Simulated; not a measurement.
# Ga2Se4Hf, PBE: a self-consistent calculation at fixed positions

Program: an electronic-structure code (development build), plane waves with its own PAW datasets. The cell is a crystal's, with a point defect. It was generated, and needn't be a real material.

## Input

Lengths are in Å, energies in eV and positions fractional. Keys for the starting density, mixing and convergence are left out.

```yaml
crystal:
  lattice:
    - [0.035627, 5.675443, 0.073294]
    - [5.735914, 0.035627, 0.031154]
    - [2.856388, 2.786409, -5.402255]
  atoms:
    - { symbol: Ga, position: [0.75824, 0.259185, 0.484492] }
    - { symbol: Se, position: [0.387375, 0.373856, 0.754024] }
    - { symbol: Se, position: [0.633909, 0.1362, 0.246615] }
    - { symbol: Se, position: [0.890497, 0.865421, 0.74727] }
    - { symbol: Se, position: [0.117138, 0.614087, 0.267971] }
    - { symbol: Ga, position: [0.510946, 0.496781, 0.002633] }
    - { symbol: Hf, position: [0.007921, 0.994486, 0.998168] }
kpoints:
  mp_grid: { grid: [4, 4, 4], shift: [0.5, 0.0, 0.0] }
magnetization:
  spin_polarized: false
scf:
  occupations: { method: fermi_dirac, width: 0.0287 }
  lower_state_search: "off"
hamiltonian:
  pseudopotentials: { kind: paw }
  xc: pbe
total_charge: -1
basis:
  ecutwfc: 420
```

## Result

- Free energy: -45156.9207 eV per cell, -6450.9887 eV per atom (its zero depends on the PAW datasets)
- Energy extrapolated to zero smearing: -45156.9137 eV per cell
- Valence electrons: 117
- k-points at the start of the run: 32
- Spin: not polarised

Electrons near each atom are the smooth valence density's integral over a sphere (radii in Å: Ga 1.40, Se 1.40, Hf 1.40). The spheres may overlap, only waves up to 11 Å⁻¹ are summed, and the values aren't ionic charges.

| Atom | Electrons |
|---|---|
| Ga 1 | 12.31 |
| Se 2 | 15.25 |
| Se 3 | 15.32 |
| Se 4 | 15.27 |
| Se 5 | 15.27 |
| Ga 6 | 12.28 |
| Hf 7 | 24.36 |

Long-wave Fourier components of the smooth valence density, as its integral over the cell times exp(-iG·r), in electrons:

| h k l | d, Å | Re | Im |
|---|---|---|---|
| 0 0 1 | 5.453 | 21.4 | -0.92 |
| 0 1 0 | 5.098 | 8.47 | -11.4 |
| 1 0 0 | 5.087 | 12.8 | 11.6 |
| 0 1 1 | 5.054 | 9.57 | 11.2 |
| 1 0 1 | 4.982 | 10.9 | -10.9 |
| 1 1 1 | 4.059 | 20.3 | -0.40 |
| 1 -1 0 | 4.009 | 20.0 | -5.70 |
| 1 1 0 | 3.297 | 38.7 | 44.4 |
| 1 -1 -1 | 3.247 | 35.3 | -49.0 |
| 1 1 2 | 3.216 | 33.3 | -45.3 |
| 1 -1 1 | 3.214 | 40.7 | 44.0 |
| 1 0 -1 | 3.097 | 4.68 | -8.27 |
| 0 1 -1 | 3.085 | 12.3 | 7.12 |
| 0 1 2 | 3.056 | 9.67 | -9.79 |

This state isn't known to be the ground state.
